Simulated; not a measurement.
# Cs2Lu2Cd2Te6, PBE: a self-consistent calculation at fixed positions

Program: an electronic-structure code (development build), plane waves with its own PAW datasets. The cell is a slab in vacuum. It was generated, and needn't be a real material.

## Input

Lengths are in Å, energies in eV and positions fractional. Keys for the starting density, mixing and convergence are left out.

```yaml
crystal:
  lattice:
    - [14.219485, 0.0, 0.0]
    - [0.562976, -4.331076, 0.0]
    - [0.0, 0.0, 22.68949265]
  atoms:
    - { symbol: Cs, position: [0.853316, 0.831283, 0.4462233] }
    - { symbol: Cs, position: [0.54094, 0.471497, 0.59306233] }
    - { symbol: Lu, position: [0.520844, 0.07826, 0.37462274] }
    - { symbol: Lu, position: [0.202244, 0.214725, 0.5238604] }
    - { symbol: Cd, position: [0.070594, 0.729829, 0.62537726] }
    - { symbol: Cd, position: [0.33713, 0.639167, 0.41711729] }
    - { symbol: Te, position: [0.644669, 0.461822, 0.43703267] }
    - { symbol: Te, position: [0.155819, 0.643911, 0.43429407] }
    - { symbol: Te, position: [0.763109, 0.892874, 0.60783469] }
    - { symbol: Te, position: [0.259178, 0.62187, 0.60812887] }
    - { symbol: Te, position: [0.98386, 0.276643, 0.56035646] }
    - { symbol: Te, position: [0.41871, 0.043906, 0.48883913] }
kpoints:
  mp_grid: { grid: [2, 4, 1], shift: [0.5, 0.0, 0.0] }
magnetization:
  spin_polarized: false
scf:
  occupations: { method: methfessel_paxton, width: 0.0184 }
  lower_state_search: "off"
hamiltonian:
  pseudopotentials: { kind: paw }
  xc: pbe
efield:
  axis: 3
  dipole_correction: true
basis:
  ecutwfc: 420
```

## Result

- Free energy: -99200.4009 eV per cell, -8266.7001 eV per atom (its zero depends on the PAW datasets)
- Energy extrapolated to zero smearing: -99200.4009 eV per cell
- Valence electrons: 204
- k-points at the start of the run: 4
- Spin: not polarised

Electrons near each atom are the smooth valence density's integral over a sphere (radii in Å: Cs 1.40, Lu 1.40, Cd 1.40, Te 1.40). The spheres may overlap, only waves up to 11 Å⁻¹ are summed, and the values aren't ionic charges.

| Atom | Electrons |
|---|---|
| Cs 1 | 6.69 |
| Cs 2 | 6.69 |
| Lu 3 | 22.67 |
| Lu 4 | 22.83 |
| Cd 5 | 18.66 |
| Cd 6 | 18.77 |
| Te 7 | 14.12 |
| Te 8 | 14.23 |
| Te 9 | 13.93 |
| Te 10 | 14.22 |
| Te 11 | 14.08 |
| Te 12 | 14.19 |

Long-wave Fourier components of the smooth valence density, as its integral over the cell times exp(-iG·r), in electrons:

| h k l | d, Å | Re | Im |
|---|---|---|---|
| 0 0 1 | 22.689 | -173 | 4.51 |
| 1 0 0 | 14.101 | -11.1 | -43.1 |
| 1 0 1 | 11.976 | 10.6 | 75.9 |
| 1 0 -1 | 11.976 | 5.26 | 2.99 |
| 0 0 2 | 11.345 | 96.3 | -4.27 |
| 1 0 2 | 8.839 | -3.57 | -84.3 |
| 1 0 -2 | 8.839 | 2.50 | 23.9 |
| 0 0 3 | 7.563 | -11.5 | -1.91 |
| 2 0 0 | 7.050 | -5.71 | -21.5 |
| 2 0 1 | 6.733 | 15.3 | 4.63 |
| 2 0 -1 | 6.733 | 2.42 | 28.1 |
| 1 0 3 | 6.665 | -5.66 | 65.2 |
| 1 0 -3 | 6.665 | -7.45 | -26.8 |
| 2 0 2 | 5.988 | -24.6 | 10.4 |

This state isn't known to be the ground state.
